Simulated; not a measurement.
# Sb2HfAg2, r2SCAN: a self-consistent calculation at fixed positions

Program: an electronic-structure code (development build), plane waves with its own PAW datasets. The cell is a slab in vacuum. It was generated, and needn't be a real material.

## Input

Lengths are in Å, energies in eV and positions fractional. Keys for the starting density, mixing and convergence are left out.

```yaml
crystal:
  lattice:
    - [4.349823, 0.0, 0.0]
    - [2.12022, -6.111841, 0.0]
    - [0.0, 0.0, 14.450001]
  atoms:
    - { symbol: Sb, position: [0.359035, 0.267581, 0.012141] }
    - { symbol: Sb, position: [0.590287, 0.827474, 0.087895] }
    - { symbol: Hf, position: [0.872648, 0.170284, 0.192052] }
    - { symbol: Ag, position: [0.598799, 0.736566, 0.264386] }
    - { symbol: Ag, position: [0.182984, 0.614716, 0.117268] }
kpoints:
  mp_grid: { grid: [5, 3, 1], shift: [0.0, 0.0, 0.0] }
magnetization:
  spin_polarized: false
scf:
  occupations: { method: fermi_dirac }
  lower_state_search: "off"
hamiltonian:
  pseudopotentials: { kind: paw }
  xc: r2scan
basis:
  ecutwfc: 500
```

## Result

- Free energy: -43934.0331 eV per cell, -8786.8066 eV per atom (its zero depends on the PAW datasets)
- Energy extrapolated to zero smearing: -43933.9679 eV per cell
- Valence electrons: 94
- k-points at the start of the run: 8
- Spin: not polarised

Electrons near each atom are the smooth valence density's integral over a sphere (radii in Å: Sb 1.40, Hf 1.40, Ag 1.40). The spheres may overlap, only waves up to 11 Å⁻¹ are summed, and the values aren't ionic charges.

| Atom | Electrons |
|---|---|
| Sb 1 | 13.01 |
| Sb 2 | 13.21 |
| Hf 3 | 23.46 |
| Ag 4 | 17.94 |
| Ag 5 | 18.24 |

Long-wave Fourier components of the smooth valence density, as its integral over the cell times exp(-iG·r), in electrons:

| h k l | d, Å | Re | Im |
|---|---|---|---|
| 0 0 1 | 14.450 | 48.1 | -63.5 |
| 0 0 2 | 7.225 | -13.9 | -44.2 |
| 0 1 0 | 6.112 | 1.39 | 6.57 |
| 0 1 1 | 5.629 | 8.76 | -6.60 |
| 0 1 -1 | 5.629 | -12.1 | -0.21 |
| 0 0 3 | 4.817 | -14.0 | -2.07 |
| 0 1 2 | 4.666 | -3.65 | -7.44 |
| 0 1 -2 | 4.666 | -8.83 | -7.57 |
| 1 0 0 | 4.110 | -8.22 | 6.92 |
| 1 1 0 | 4.086 | -0.92 | -1.46 |
| 1 0 1 | 3.953 | 11.3 | -8.70 |
| 1 0 -1 | 3.953 | -19.2 | -9.29 |
| 1 1 1 | 3.932 | -14.8 | 4.96 |
| 1 1 -1 | 3.932 | 5.62 | 20.6 |

This state isn't known to be the ground state.
